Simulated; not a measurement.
# Tm2Na6O8, r2SCAN: a self-consistent calculation at fixed positions

Program: an electronic-structure code (development build), plane waves with its own PAW datasets. The cell is a known structure type with other elements put in, at an estimated volume. It was generated, and needn't be a real material.

## Input

Lengths are in Å, energies in eV and positions fractional. Keys for the starting density, mixing and convergence are left out.

```yaml
crystal:
  lattice:
    - [0.0, 4.822226, 3.329091]
    - [0.0, -4.822226, 3.329091]
    - [6.658273, 0.0, -3.329091]
  atoms:
    - { symbol: Tm, position: [0.1315, 0.1315, 0.263] }
    - { symbol: Tm, position: [0.8685, 0.8685, 0.737] }
    - { symbol: Na, position: [0.614, 0.614, 0.228] }
    - { symbol: Na, position: [0.386, 0.386, 0.772] }
    - { symbol: Na, position: [0.5, 0.0, 0.0] }
    - { symbol: Na, position: [0.0, 0.5, 0.0] }
    - { symbol: Na, position: [0.75, 0.25, 0.5] }
    - { symbol: Na, position: [0.25, 0.75, 0.5] }
    - { symbol: O, position: [0.75, 0.75, 0.0] }
    - { symbol: O, position: [0.25, 0.25, 0.0] }
    - { symbol: O, position: [0.5, 0.5, 0.5] }
    - { symbol: O, position: [0.0, 0.0, 0.5] }
    - { symbol: O, position: [0.3869, 0.9157, 0.3026] }
    - { symbol: O, position: [0.6131, 0.0843, 0.6974] }
    - { symbol: O, position: [0.9157, 0.3869, 0.3026] }
    - { symbol: O, position: [0.0843, 0.6131, 0.6974] }
kpoints:
  mp_grid: { grid: [4, 4, 3], shift: [0.0, 0.0, 0.5] }
magnetization:
  spin_polarized: false
scf:
  occupations: { method: methfessel_paxton, width: 0.0181 }
hamiltonian:
  pseudopotentials: { kind: paw }
  xc: r2scan
basis:
  ecutwfc: 500
```

## Result

- Free energy: -39329.8515 eV per cell, -2458.1157 eV per atom (its zero depends on the PAW datasets)
- Energy extrapolated to zero smearing: -39329.8515 eV per cell
- Valence electrons: 148
- k-points at the start of the run: 26 (the crystal's symmetry wasn't imposed)
- Spin: not polarised

Electrons near each atom are the smooth valence density's integral over a sphere (radii in Å: Tm 1.40, Na 1.40, O 0.95). The spheres may overlap, only waves up to 11 Å⁻¹ are summed, and the values aren't ionic charges.

| Atom | Electrons |
|---|---|
| Tm 1 | 20.82 |
| Tm 2 | 20.82 |
| Na 3 | 8.45 |
| Na 4 | 8.45 |
| Na 5 | 8.33 |
| Na 6 | 8.33 |
| Na 7 | 8.91 |
| Na 8 | 8.91 |
| O 9 | 5.59 |
| O 10 | 5.59 |
| O 11 | 5.57 |
| O 12 | 5.57 |
| O 13 | 5.51 |
| O 14 | 5.51 |
| O 15 | 5.51 |
| O 16 | 5.51 |

Long-wave Fourier components of the smooth valence density, as its integral over the cell times exp(-iG·r), in electrons:

| h k l | d, Å | Re | Im |
|---|---|---|---|
| 0 0 1 | 6.658 | -8.73 | 0.00 |
| 0 1 0 | 5.067 | 15.6 | -0.01 |
| 0 1 -1 | 5.067 | 15.6 | -0.01 |
| 1 0 0 | 5.067 | 15.6 | -0.01 |
| 1 0 -1 | 5.067 | 15.6 | -0.01 |
| 1 -1 0 | 4.822 | 23.1 | 0.00 |
| 1 -1 1 | 3.905 | 5.95 | 0.00 |
| 1 -1 -1 | 3.905 | 5.95 | 0.00 |
| 0 1 1 | 3.449 | -20.5 | -0.01 |
| 0 1 -2 | 3.449 | -20.5 | -0.01 |
| 1 0 1 | 3.449 | -20.5 | -0.01 |
| 1 0 -2 | 3.449 | -20.5 | -0.01 |
| 0 0 2 | 3.329 | -14.1 | 0.00 |
| 1 1 -1 | 3.329 | 18.8 | 0.00 |

This state isn't known to be the ground state.
